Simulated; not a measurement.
# EuSb2Zn2, a composed functional: a self-consistent calculation at fixed positions

Program: an electronic-structure code (development build), plane waves with its own PAW datasets. The cell is a known structure type with other elements put in, then strained and with its atoms displaced. It was generated, and needn't be a real material.

## Input

Lengths are in Å, energies in eV and positions fractional. Keys for the starting density, mixing and convergence are left out.

```yaml
crystal:
  lattice:
    - [4.812542, 0.015988, 0.065922]
    - [-2.392425, 4.151931, -0.01361]
    - [0.108266, 0.036697, 7.573603]
  atoms:
    - { symbol: Eu, position: [0.991915, 0.980355, 0.009717], spin: 7.0 }
    - { symbol: Sb, position: [0.651977, 0.332728, 0.242031], spin: 0.0 }
    - { symbol: Sb, position: [0.353815, 0.673891, 0.744282], spin: 0.0 }
    - { symbol: Zn, position: [0.677212, 0.334295, 0.629108], spin: 0.0 }
    - { symbol: Zn, position: [0.337013, 0.647177, 0.385139], spin: 0.0 }
kpoints:
  mp_grid: { grid: [4, 4, 3], shift: [0, 0, 0] }
magnetization:
  spin_polarized: true
scf:
  occupations: { method: fermi_dirac, width: 0.0362 }
hamiltonian:
  pseudopotentials: { kind: paw }
  xc:
    exchange: hjs_pbesol
    correlation: pbesol
    exx: { coeff: 0.224, omega: 0.152 }
basis:
  ecutwfc: 420
```

## Result

- Free energy: -28134.7106 eV per cell, -5626.9421 eV per atom (its zero depends on the PAW datasets)
- Energy extrapolated to zero smearing: -28134.7095 eV per cell
- Valence electrons: 71
- k-points at the start of the run: 26
- Spin: collinear
- Total spin moment of the cell: about 7.0 μB

Electrons near each atom are the smooth valence density's integral over a sphere (radii in Å: Eu 1.40, Sb 1.40, Zn 1.40). The spheres may overlap, only waves up to 11 Å⁻¹ are summed, and the values aren't ionic charges. The spin moments are the program's own, from other spheres that don't overlap.

| Atom | Electrons | Spin moment, μB |
|---|---|---|
| Eu 1 | 14.78 | 6.93 |
| Sb 2 | 13.16 | -0.03 |
| Sb 3 | 13.14 | -0.02 |
| Zn 4 | 10.93 | -0.01 |
| Zn 5 | 10.95 | -0.01 |

Long-wave Fourier components of the smooth valence density, as its integral over the cell times exp(-iG·r), in electrons:

| h k l | d, Å | Re | Im |
|---|---|---|---|
| 0 0 1 | 7.571 | -0.77 | -0.22 |
| 1 0 0 | 4.176 | -10.4 | 1.30 |
| 0 1 0 | 4.160 | -9.35 | 1.10 |
| 1 -1 0 | 4.153 | -6.24 | -0.02 |
| 0 0 2 | 3.786 | -8.79 | -3.30 |
| 1 0 1 | 3.703 | 23.2 | 0.74 |
| 1 -1 1 | 3.671 | 9.78 | -4.98 |
| 0 1 1 | 3.660 | 11.1 | 0.54 |
| 0 1 -1 | 3.631 | 25.7 | 0.58 |
| 1 0 -1 | 3.613 | 12.2 | 2.29 |
| 1 -1 -1 | 3.612 | 24.5 | -0.58 |
| 1 0 2 | 2.846 | 33.5 | -1.86 |
| 1 -1 2 | 2.825 | 1.59 | 1.65 |
| 0 1 2 | 2.813 | 3.25 | 0.96 |

This state isn't known to be the ground state.
